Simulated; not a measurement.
# Rb2Te2Au2, r2SCAN: a self-consistent calculation at fixed positions

Program: an electronic-structure code (development build), plane waves with its own PAW datasets. The cell is strained, with displaced atoms. It was generated, and needn't be a real material.

## Input

Lengths are in Å, energies in eV and positions fractional. Keys for the starting density, mixing and convergence are left out.

```yaml
crystal:
  lattice:
    - [4.519753, 0.049651, 0.045224]
    - [-2.216877, 3.972879, -0.020647]
    - [0.100243, 0.00503, 10.319393]
  atoms:
    - { symbol: Rb, position: [0.994617, 0.097924, 0.026953] }
    - { symbol: Rb, position: [0.952456, 0.009077, 0.514041] }
    - { symbol: Te, position: [0.26079, 0.56081, 0.74994] }
    - { symbol: Te, position: [0.638575, 0.338587, 0.263584] }
    - { symbol: Au, position: [0.322732, 0.640362, 0.257443] }
    - { symbol: Au, position: [0.624608, 0.291048, 0.755032] }
kpoints:
  mp_grid: { grid: [5, 5, 2], shift: [0.0, 0.5, 0.5] }
magnetization:
  spin_polarized: false
scf:
  occupations: { method: fermi_dirac, width: 0.1299 }
  lower_state_search: "off"
hamiltonian:
  pseudopotentials: { kind: paw }
  xc: r2scan
basis:
  ecutwfc: 500
```

## Result

- Free energy: -46876.1659 eV per cell, -7812.6943 eV per atom (its zero depends on the PAW datasets)
- Energy extrapolated to zero smearing: -46876.1651 eV per cell
- Valence electrons: 88
- k-points at the start of the run: 25
- Spin: not polarised

Electrons near each atom are the smooth valence density's integral over a sphere (radii in Å: Rb 1.40, Te 1.40, Au 1.40). The spheres may overlap, only waves up to 11 Å⁻¹ are summed, and the values aren't ionic charges.

| Atom | Electrons |
|---|---|
| Rb 1 | 7.50 |
| Rb 2 | 7.50 |
| Te 3 | 14.34 |
| Te 4 | 14.34 |
| Au 5 | 18.05 |
| Au 6 | 18.04 |

Long-wave Fourier components of the smooth valence density, as the integral over the cell of the density times exp(-iG·r), in electrons:

| h k l | d, Å | Re | Im |
|---|---|---|---|
| 0 0 1 | 10.318 | -1.67 | -0.57 |
| 0 0 2 | 5.159 | -45.2 | 1.36 |
| 0 1 0 | 3.997 | -19.5 | -11.9 |
| 1 0 0 | 3.971 | -13.8 | -3.61 |
| 1 -1 0 | 3.897 | -10.5 | 5.89 |
| 0 1 1 | 3.728 | 9.70 | -2.30 |
| 1 0 1 | 3.728 | -1.84 | 1.04 |
| 0 1 -1 | 3.726 | -10.1 | -3.33 |
| 1 0 -1 | 3.684 | 3.36 | -3.43 |
| 1 -1 1 | 3.666 | 3.28 | -0.28 |
| 1 -1 -1 | 3.626 | -4.14 | 2.72 |
| 0 0 3 | 3.439 | 2.75 | -1.49 |
| 1 0 2 | 3.174 | 28.9 | 1.81 |
| 0 1 2 | 3.161 | 33.3 | 0.52 |

This state isn't known to be the ground state.
